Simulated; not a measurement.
# S8Mo6Eu, a composed functional +U: a self-consistent calculation at fixed positions

Program: an electronic-structure code (development build), plane waves with its own PAW datasets. The cell is a known structure type with other elements put in, at an estimated volume. It was generated, and needn't be a real material.

## Input

Lengths are in Å, energies in eV and positions fractional. Keys for the starting density, mixing and convergence are left out.

```yaml
crystal:
  lattice:
    - [6.58419, 0.0, 0.0]
    - [0.115141, 6.583187, 0.0]
    - [0.115141, 0.113144, 6.582213]
  atoms:
    - { symbol: S, position: [0.379, 0.1308, 0.7357] }
    - { symbol: S, position: [0.7357, 0.379, 0.1308] }
    - { symbol: S, position: [0.1308, 0.7357, 0.379] }
    - { symbol: S, position: [0.621, 0.8692, 0.2643] }
    - { symbol: S, position: [0.2643, 0.621, 0.8692] }
    - { symbol: S, position: [0.8692, 0.2643, 0.621] }
    - { symbol: S, position: [0.241, 0.241, 0.241] }
    - { symbol: S, position: [0.759, 0.759, 0.759] }
    - { symbol: Mo, position: [0.229, 0.4192, 0.5631] }
    - { symbol: Mo, position: [0.5631, 0.229, 0.4192] }
    - { symbol: Mo, position: [0.4192, 0.5631, 0.229] }
    - { symbol: Mo, position: [0.771, 0.5808, 0.4369] }
    - { symbol: Mo, position: [0.4369, 0.771, 0.5808] }
    - { symbol: Mo, position: [0.5808, 0.4369, 0.771] }
    - { symbol: Eu, position: [0.0, 0.0, 0.0] }
kpoints:
  mp_grid: { grid: [3, 3, 3], shift: [0.5, 0.5, 0.5] }
magnetization:
  spin_polarized: false
scf:
  occupations: { method: gaussian, width: 0.1342 }
hamiltonian:
  pseudopotentials: { kind: paw }
  xc: { exchange: { pbe: 0.29, rpw86: 0.71 }, correlation: pbe }
  hubbard:
    projectors: all-electron-ortho-atomic
    sites:
      - { species: Eu, l: f, u_eff: 3.63 }
      - { species: Mo, l: d, u_eff: 3.81 }
basis:
  ecutwfc: 420
```

## Result

- Free energy: -45996.9139 eV per cell, -3066.4609 eV per atom (its zero depends on the PAW datasets)
- Energy extrapolated to zero smearing: -45996.8757 eV per cell
- Valence electrons: 149
- k-points at the start of the run: 6
- Spin: not polarised

Electrons near each atom are the smooth valence density's integral over a sphere (radii in Å: S 1.32, Mo 1.40, Eu 1.40). The spheres may overlap, only waves up to 11 Å⁻¹ are summed, and the values aren't ionic charges.

| Atom | Electrons |
|---|---|
| S 1 | 5.57 |
| S 2 | 5.57 |
| S 3 | 5.57 |
| S 4 | 5.57 |
| S 5 | 5.57 |
| S 6 | 5.57 |
| S 7 | 5.55 |
| S 8 | 5.55 |
| Mo 9 | 12.97 |
| Mo 10 | 12.97 |
| Mo 11 | 12.97 |
| Mo 12 | 12.97 |
| Mo 13 | 12.97 |
| Mo 14 | 12.97 |
| Eu 15 | 14.53 |

Eigenvalues of the Hubbard occupation matrices (for one spin):

- Mo 9 4d: 0.38 0.41 0.59 0.61 0.63
- Mo 10 4d: 0.38 0.41 0.59 0.61 0.63
- Mo 11 4d: 0.38 0.41 0.59 0.61 0.63
- Mo 12 4d: 0.38 0.41 0.59 0.61 0.63
- Mo 13 4d: 0.38 0.41 0.59 0.61 0.63
- Mo 14 4d: 0.38 0.41 0.59 0.61 0.63
- Eu 15 4f: 0.01 0.01 0.01 0.18 1.00 1.00 1.00

Long-wave Fourier components of the smooth valence density, as its integral over the cell times exp(-iG·r), in electrons:

| h k l | d, Å | Re | Im |
|---|---|---|---|
| 0 0 1 | 6.582 | -26.8 | 0.00 |
| 1 0 0 | 6.582 | -26.8 | 0.00 |
| 0 1 0 | 6.582 | -26.8 | 0.00 |
| 1 0 1 | 4.695 | 22.0 | 0.00 |
| 0 1 1 | 4.695 | 22.0 | 0.00 |
| 1 1 0 | 4.695 | 22.0 | 0.00 |
| 1 0 -1 | 4.615 | 19.7 | 0.00 |
| 0 1 -1 | 4.615 | 19.7 | 0.00 |
| 1 -1 0 | 4.615 | 19.7 | 0.00 |
| 1 1 1 | 3.867 | 24.2 | 0.00 |
| 1 -1 1 | 3.779 | 15.9 | 0.00 |
| 1 -1 -1 | 3.779 | 15.9 | 0.00 |
| 1 1 -1 | 3.779 | 15.9 | 0.00 |
| 0 0 2 | 3.291 | 2.58 | 0.00 |

This state isn't known to be the ground state.
